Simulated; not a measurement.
# Se4Ho2, PBE: a self-consistent calculation at fixed positions

Program: an electronic-structure code (development build), plane waves with its own PAW datasets. The cell is a known structure type with other elements put in, then strained and with its atoms displaced. It was generated, and needn't be a real material.

## Input

Lengths are in Å, energies in eV and positions fractional. Keys for the starting density, mixing and convergence are left out.

```yaml
crystal:
  lattice:
    - [4.362679, 0.031553, -0.00548]
    - [0.031553, 4.262072, -0.018061]
    - [-0.011058, -0.036442, 8.630537]
  atoms:
    - { symbol: Se, position: [0.04265, 0.029699, 0.023175] }
    - { symbol: Se, position: [0.517434, 0.538966, 0.007224] }
    - { symbol: Se, position: [0.495155, 0.008532, 0.636503] }
    - { symbol: Se, position: [0.003537, 0.486211, 0.396301] }
    - { symbol: Ho, position: [0.518271, 0.000267, 0.269845] }
    - { symbol: Ho, position: [0.992763, 0.545835, 0.734261] }
kpoints:
  mp_grid: { grid: [4, 4, 2], shift: [0.5, 0.5, 0.5] }
magnetization:
  spin_polarized: false
scf:
  occupations: { method: fermi_dirac }
  lower_state_search: "off"
hamiltonian:
  pseudopotentials: { kind: paw }
  xc: pbe
basis:
  ecutwfc: 420
```

## Result

- Free energy: -44518.0434 eV per cell, -7419.6739 eV per atom (its zero depends on the PAW datasets)
- Energy extrapolated to zero smearing: -44517.3291 eV per cell
- Valence electrons: 106
- k-points at the start of the run: 16
- Spin: not polarised

Electrons near each atom are the smooth valence density's integral over a sphere (radii in Å: Se 1.40, Ho 1.40). The spheres may overlap, only waves up to 11 Å⁻¹ are summed, and the values aren't ionic charges.

| Atom | Electrons |
|---|---|
| Se 1 | 14.81 |
| Se 2 | 14.81 |
| Se 3 | 14.94 |
| Se 4 | 14.93 |
| Ho 5 | 18.79 |
| Ho 6 | 18.77 |

Long-wave Fourier components of the smooth valence density, as its integral over the cell times exp(-iG·r), in electrons:

| h k l | d, Å | Re | Im |
|---|---|---|---|
| 0 0 1 | 8.630 | 3.68 | -0.55 |
| 1 0 0 | 4.362 | -0.30 | -0.08 |
| 0 0 2 | 4.315 | -4.98 | -4.45 |
| 0 1 0 | 4.262 | 0.87 | 3.54 |
| 1 0 -1 | 3.897 | -2.67 | -14.4 |
| 1 0 1 | 3.889 | -1.12 | 10.9 |
| 0 1 -1 | 3.834 | 6.12 | 16.1 |
| 0 1 1 | 3.808 | -3.43 | -12.8 |
| 1 0 -2 | 3.072 | 4.68 | -17.3 |
| 1 1 0 | 3.071 | -28.9 | -4.23 |
| 1 0 2 | 3.064 | 2.46 | 9.77 |
| 0 1 -2 | 3.045 | -5.96 | 14.4 |
| 1 -1 0 | 3.026 | -26.5 | -2.08 |
| 0 1 2 | 3.019 | -4.34 | -20.8 |

This state isn't known to be the ground state.
